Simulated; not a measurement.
# Ho2Te6, PBE +U: a self-consistent calculation at fixed positions

Program: an electronic-structure code (development build), plane waves with its own PAW datasets. The cell matches entry 4110939 of the Crystallography Open Database, at 1.022 times its volume per atom.

## Input

Lengths are in Å, energies in eV and positions fractional. Keys for the starting density, mixing and convergence are left out.

```yaml
crystal:
  lattice:
    - [2.15833345, 12.74193216, 0.0]
    - [2.15833345, -12.74193216, 0.0]
    - [0.0, 0.0, -4.31878183]
  atoms:
    - { symbol: Ho, position: [0.17008, 0.82992, 0.75], spin: 4.0 }
    - { symbol: Ho, position: [0.82992, 0.17008, 0.25], spin: -4.0 }
    - { symbol: Te, position: [0.29455, 0.70545, 0.75] }
    - { symbol: Te, position: [0.70545, 0.29455, 0.25] }
    - { symbol: Te, position: [0.42818, 0.57182, 0.25] }
    - { symbol: Te, position: [0.57182, 0.42818, 0.75] }
    - { symbol: Te, position: [0.07172, 0.92828, 0.25] }
    - { symbol: Te, position: [0.92828, 0.07172, 0.75] }
kpoints:
  mp_grid: { grid: [4, 4, 4], shift: [0.5, 0.5, 0.0] }
magnetization:
  spin_polarized: true
scf:
  occupations: { method: fermi_dirac }
hamiltonian:
  pseudopotentials: { kind: paw }
  xc: pbe
  hubbard:
    projectors: all-electron-ortho-atomic
    sites: [{ species: Ho, l: f, u_eff: 4.28 }]
basis:
  ecutwfc: 420
```

## Result

- Free energy: -64524.3776 eV per cell, -8065.5472 eV per atom (its zero depends on the PAW datasets)
- Energy extrapolated to zero smearing: -64524.3506 eV per cell
- Valence electrons: 138
- k-points at the start of the run: 32 (the crystal's symmetry wasn't imposed)
- Spin: collinear
- Total spin moment of the cell: about 0.0 μB

Electrons near each atom are the smooth valence density's integral over a sphere (radii in Å: Ho 1.40, Te 1.40). The spheres may overlap, only waves up to 11 Å⁻¹ are summed, and the values aren't ionic charges. The spin moments are the program's own, from other spheres that don't overlap.

| Atom | Electrons | Spin moment, μB |
|---|---|---|
| Ho 1 | 18.68 | 3.95 |
| Ho 2 | 18.68 | -3.95 |
| Te 3 | 14.21 | 0.00 |
| Te 4 | 14.21 | 0.00 |
| Te 5 | 14.06 | 0.00 |
| Te 6 | 14.06 | 0.00 |
| Te 7 | 14.06 | 0.00 |
| Te 8 | 14.06 | 0.00 |

Long-wave Fourier components of the smooth valence density, as its integral over the cell times exp(-iG·r), in electrons:

| h k l | d, Å | Re | Im |
|---|---|---|---|
| 1 -1 0 | 12.742 | -9.72 | 0.00 |
| 2 -2 0 | 6.371 | -16.3 | 0.00 |
| 1 0 0 | 4.256 | 8.93 | 0.00 |
| 0 1 0 | 4.256 | 8.93 | 0.00 |
| 3 -3 0 | 4.247 | -8.21 | 0.00 |
| 1 -1 1 | 4.090 | 14.4 | 0.00 |
| 1 -1 -1 | 4.090 | -14.4 | 0.00 |
| 2 -1 0 | 3.848 | -13.9 | 0.00 |
| 1 -2 0 | 3.848 | -13.9 | 0.00 |
| 2 -2 1 | 3.575 | -7.47 | 0.00 |
| 2 -2 -1 | 3.575 | 7.47 | 0.00 |
| 3 -2 0 | 3.294 | -3.30 | 0.00 |
| 2 -3 0 | 3.294 | -3.30 | 0.00 |
| 4 -4 0 | 3.186 | -64.8 | 0.00 |

This state isn't known to be the ground state. An open f shell has many self-consistent states, and a run often ends in a higher one.
